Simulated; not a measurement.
# Se2Ni2Tl, PBE +U: a self-consistent calculation at fixed positions

Program: an electronic-structure code (development build), plane waves with its own PAW datasets. The cell is a crystal's, with a point defect. It was generated, and needn't be a real material.

## Input

Lengths are in Å, energies in eV and positions fractional. Keys for the starting density, mixing and convergence are left out.

```yaml
crystal:
  lattice:
    - [0.000181, 3.942981, 0.031192]
    - [3.876311, 0.000181, 0.025302]
    - [1.895643, 1.919059, -6.500569]
  atoms:
    - { symbol: Se, position: [0.734435, 0.23896, 0.49784] }
    - { symbol: Ni, position: [0.24136, 0.740007, 0.511709] }
    - { symbol: Se, position: [0.358286, 0.367284, 0.292521] }
    - { symbol: Ni, position: [0.641583, 0.632484, 0.728519] }
    - { symbol: Tl, position: [0.011915, 0.982315, 0.016059] }
kpoints:
  mp_grid: { grid: [5, 5, 3], shift: [0.5, 0.5, 0.0] }
magnetization:
  spin_polarized: true
scf:
  occupations: { method: fermi_dirac }
hamiltonian:
  pseudopotentials: { kind: paw }
  xc: pbe
  hubbard:
    projectors: all-electron-ortho-atomic
    sites: [{ species: Ni, l: d, u_eff: 3.54 }]
    double_counting: amf
basis:
  ecutwfc: 420
```

## Result

- Free energy: -34059.9246 eV per cell, -6811.9849 eV per atom (its zero depends on the PAW datasets)
- Energy extrapolated to zero smearing: -34059.8822 eV per cell
- Valence electrons: 81
- k-points at the start of the run: 38
- Spin: collinear
- Total spin moment of the cell: about -0.1 μB

Electrons near each atom are the smooth valence density's integral over a sphere (radii in Å: Se 1.40, Ni 1.38, Tl 1.40). The spheres may overlap, only waves up to 11 Å⁻¹ are summed, and the values aren't ionic charges. The spin moments are the program's own, from other spheres that don't overlap.

| Atom | Electrons | Spin moment, μB |
|---|---|---|
| Se 1 | 15.28 | -0.01 |
| Ni 2 | 17.61 | 0.81 |
| Se 3 | 15.29 | -0.01 |
| Ni 4 | 17.39 | -0.85 |
| Tl 5 | 11.21 | -0.01 |

Long-wave Fourier components of the smooth valence density, as the integral over the cell of the density times exp(-iG·r), in electrons:

| h k l | d, Å | Re | Im |
|---|---|---|---|
| 0 0 1 | 6.528 | -26.3 | 2.59 |
| 1 0 0 | 3.791 | -8.99 | -1.33 |
| 1 0 1 | 3.758 | -7.32 | 0.40 |
| 0 1 0 | 3.729 | -9.94 | 5.52 |
| 0 1 1 | 3.703 | -8.83 | -3.73 |
| 0 0 2 | 3.264 | 9.26 | -1.32 |
| 1 0 -1 | 2.945 | 27.3 | 5.43 |
| 0 1 -1 | 2.913 | 28.3 | 1.50 |
| 1 0 2 | 2.899 | 24.7 | -8.50 |
| 0 1 2 | 2.876 | 30.0 | -1.73 |
| 1 -1 0 | 2.764 | 6.09 | -1.49 |
| 1 1 1 | 2.764 | 6.33 | -4.23 |
| 1 1 0 | 2.564 | 24.2 | 0.59 |
| 1 -1 -1 | 2.547 | 22.2 | -2.57 |

This state isn't known to be the ground state.
